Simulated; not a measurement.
# LuPt, r2SCAN: a self-consistent calculation at fixed positions

Program: an electronic-structure code (development build), plane waves with its own PAW datasets. The cell is a known structure type with other elements put in, at an estimated volume. It was generated, and needn't be a real material.

## Input

Lengths are in Å, energies in eV and positions fractional. Keys for the starting density, mixing and convergence are left out.

```yaml
crystal:
  lattice:
    - [3.376068, 0.0, 0.0]
    - [0.0, 3.376068, 0.0]
    - [0.0, 0.0, 3.376068]
  atoms:
    - { symbol: Lu, position: [0.5, 0.5, 0.5] }
    - { symbol: Pt, position: [0.0, 0.0, 0.0] }
kpoints:
  mp_grid: { grid: [5, 5, 5], shift: [0.0, 0.0, 0.0] }
magnetization:
  spin_polarized: false
scf:
  occupations: { method: fermi_dirac }
  lower_state_search: "off"
hamiltonian:
  pseudopotentials: { kind: paw }
  xc: r2scan
basis:
  ecutwfc: 500
```

## Result

- Free energy: -27283.0644 eV per cell, -13641.5322 eV per atom (its zero depends on the PAW datasets)
- Energy extrapolated to zero smearing: -27283.0439 eV per cell
- Valence electrons: 43
- k-points at the start of the run: 10
- Spin: not polarised

Electrons near each atom are the smooth valence density's integral over a sphere (radii in Å: Lu 1.40, Pt 1.40). The spheres may overlap, only waves up to 11 Å⁻¹ are summed, and the values aren't ionic charges.

| Atom | Electrons |
|---|---|
| Lu 1 | 22.98 |
| Pt 2 | 17.13 |

Long-wave Fourier components of the smooth valence density, as the integral over the cell of the density times exp(-iG·r), in electrons:

| h k l | d, Å | Re | Im |
|---|---|---|---|
| 0 0 1 | 3.376 | -6.23 | 0.00 |
| 0 1 0 | 3.376 | -6.23 | 0.00 |
| 1 0 0 | 3.376 | -6.23 | 0.00 |
| 0 1 1 | 2.387 | 23.1 | 0.00 |
| 0 1 -1 | 2.387 | 23.1 | 0.00 |
| 1 0 1 | 2.387 | 23.1 | 0.00 |
| 1 0 -1 | 2.387 | 23.1 | 0.00 |
| 1 1 0 | 2.387 | 23.1 | 0.00 |
| 1 -1 0 | 2.387 | 23.1 | 0.00 |
| 1 1 1 | 1.949 | -6.27 | 0.00 |
| 1 1 -1 | 1.949 | -6.27 | 0.00 |
| 1 -1 1 | 1.949 | -6.27 | 0.00 |
| 1 -1 -1 | 1.949 | -6.27 | 0.00 |
| 0 0 2 | 1.688 | 14.7 | 0.00 |

This state isn't known to be the ground state.
